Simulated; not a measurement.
# Hg2Cs4Se3Si, PBE: a self-consistent calculation at fixed positions

Program: an electronic-structure code (development build), plane waves with its own PAW datasets. The cell is a crystal's, with a point defect. It was generated, and needn't be a real material.

## Input

Lengths are in Å, energies in eV and positions fractional. Keys for the starting density, mixing and convergence are left out.

```yaml
crystal:
  lattice:
    - [8.300137, 0.313841, -0.125386]
    - [0.3961, 10.324413, 0.33905]
    - [-0.072172, 0.154627, 4.618408]
  atoms:
    - { symbol: Hg, position: [0.501098, 0.501523, 0.002672] }
    - { symbol: Hg, position: [0.997545, 0.002978, 0.996561] }
    - { symbol: Cs, position: [0.395319, 0.833347, 0.495218] }
    - { symbol: Cs, position: [0.605978, 0.169349, 0.494372] }
    - { symbol: Cs, position: [0.891358, 0.669943, 0.50839] }
    - { symbol: Cs, position: [0.107268, 0.334648, 0.501516] }
    - { symbol: Se, position: [0.231986, 0.586053, 0.003867] }
    - { symbol: Se, position: [0.767314, 0.409492, 0.004001] }
    - { symbol: Se, position: [0.726377, 0.90563, 0.993576] }
    - { symbol: Si, position: [0.27172, 0.093939, 0.994397] }
kpoints:
  mp_grid: { grid: [2, 2, 4], shift: [0.0, 0.5, 0.0] }
magnetization:
  spin_polarized: false
scf:
  occupations: { method: fermi_dirac }
  lower_state_search: "off"
hamiltonian:
  pseudopotentials: { kind: paw }
  xc: pbe
basis:
  ecutwfc: 420
```

## Result

- Free energy: -67357.9218 eV per cell, -6735.7922 eV per atom (its zero depends on the PAW datasets)
- Energy extrapolated to zero smearing: -67357.8322 eV per cell
- Valence electrons: 128
- k-points at the start of the run: 8
- Spin: not polarised

Electrons near each atom are the smooth valence density's integral over a sphere (radii in Å: Hg 1.40, Cs 1.40, Se 1.40, Si 1.40). The spheres may overlap, only waves up to 11 Å⁻¹ are summed, and the values aren't ionic charges.

| Atom | Electrons |
|---|---|
| Hg 1 | 18.78 |
| Hg 2 | 18.62 |
| Cs 3 | 6.70 |
| Cs 4 | 6.70 |
| Cs 5 | 6.71 |
| Cs 6 | 6.71 |
| Se 7 | 15.11 |
| Se 8 | 15.11 |
| Se 9 | 14.99 |
| Si 10 | 2.93 |

Long-wave Fourier components of the smooth valence density, as its integral over the cell times exp(-iG·r), in electrons:

| h k l | d, Å | Re | Im |
|---|---|---|---|
| 0 1 0 | 10.284 | -10.5 | 6.14 |
| 1 0 0 | 8.278 | 0.54 | 12.2 |
| 1 1 0 | 6.708 | 25.6 | 8.55 |
| 1 -1 0 | 6.217 | 14.6 | 11.3 |
| 0 2 0 | 5.142 | 40.2 | 10.2 |
| 0 0 1 | 4.609 | 53.4 | 0.02 |
| 1 2 0 | 4.529 | -26.6 | 1.68 |
| 0 1 1 | 4.317 | -10.1 | 7.02 |
| 1 -2 0 | 4.223 | 27.4 | 5.23 |
| 2 0 0 | 4.139 | -4.96 | -3.16 |
| 0 1 -1 | 4.103 | -9.01 | 4.28 |
| 1 0 -1 | 4.087 | 1.33 | 10.1 |
| 1 0 1 | 3.969 | 0.25 | 11.9 |
| 2 1 0 | 3.947 | -0.66 | -7.47 |

This state isn't known to be the ground state.
